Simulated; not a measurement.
# Mn2YO3, a composed functional: a self-consistent calculation at fixed positions

Program: an electronic-structure code (development build), plane waves with its own PAW datasets. The cell is a known structure type with other elements put in, then strained and with its atoms displaced. It was generated, and needn't be a real material.

## Input

Lengths are in Å, energies in eV and positions fractional. Keys for the starting density, mixing and convergence are left out.

```yaml
crystal:
  lattice:
    - [2.822109, 4.89779, -0.036323]
    - [-2.813688, 4.892929, 0.020595]
    - [-0.038273, -0.006106, 3.755715]
  atoms:
    - { symbol: Mn, position: [0.350354, 0.334894, 0.541039], spin: 4.5 }
    - { symbol: Mn, position: [0.706587, 0.604679, 0.520933], spin: 4.5 }
    - { symbol: "Y", position: [0.981842, 0.029049, 0.878432] }
    - { symbol: O, position: [0.418092, 0.511357, 0.067211] }
    - { symbol: O, position: [0.435957, 0.038002, 0.94896] }
    - { symbol: O, position: [0.047217, 0.48023, 0.064896] }
kpoints:
  mp_grid: { grid: [2, 2, 3], shift: [0, 0, 0] }
magnetization:
  spin_polarized: true
scf:
  occupations: { method: fermi_dirac }
hamiltonian:
  pseudopotentials: { kind: paw }
  xc:
    exchange: pbe
    correlation: pbe
    exx: { coeff: 0.13, omega: 0.144 }
total_charge: -1
basis:
  ecutwfc: 420
```

## Result

The hybrid ran on the mesh above. Its free energy and density were then corrected to a 4×4×5 mesh, by adding the change that a PBE run showed between the two meshes.

- Free energy: -13337.3471 eV per cell, -2222.8912 eV per atom (its zero depends on the PAW datasets)
- Valence electrons: 60
- k-points at the start of the run: 8
- Spin: collinear
- Total spin moment of the cell: about 8.7 μB

Electrons near each atom are the smooth valence density's integral over a sphere (radii in Å: Mn 1.40, Y 1.40, O 0.95). The spheres may overlap, only waves up to 11 Å⁻¹ are summed, and the values aren't ionic charges. The spin moments are the program's own, from other spheres that don't overlap.

| Atom | Electrons | Spin moment, μB |
|---|---|---|
| Mn 1 | 14.02 | 3.94 |
| Mn 2 | 13.71 | 4.19 |
| Y 3 | 8.70 | -0.15 |
| O 4 | 5.54 | 0.10 |
| O 5 | 5.54 | 0.07 |
| O 6 | 5.52 | 0.10 |

Long-wave Fourier components of the smooth valence density, as its integral over the cell times exp(-iG·r), in electrons:

| h k l | d, Å | Re | Im |
|---|---|---|---|
| 1 1 0 | 4.895 | -7.86 | 1.71 |
| 1 0 0 | 4.887 | -7.75 | -3.50 |
| 0 1 0 | 4.880 | -14.4 | -6.24 |
| 0 0 1 | 3.755 | -3.80 | 6.35 |
| 1 0 -1 | 3.006 | 9.17 | -6.56 |
| 0 1 1 | 2.999 | 15.2 | 6.69 |
| 1 1 -1 | 2.984 | 6.35 | 1.09 |
| 1 1 1 | 2.975 | 7.22 | 2.38 |
| 0 1 -1 | 2.953 | 10.3 | -5.42 |
| 1 0 1 | 2.950 | 8.13 | -6.19 |
| 2 1 0 | 2.826 | 21.8 | -2.35 |
| 1 2 0 | 2.822 | 19.0 | 1.06 |
| 1 -1 0 | 2.817 | 18.6 | -3.97 |
| 2 2 0 | 2.448 | 0.96 | 2.06 |

This state isn't known to be the ground state.
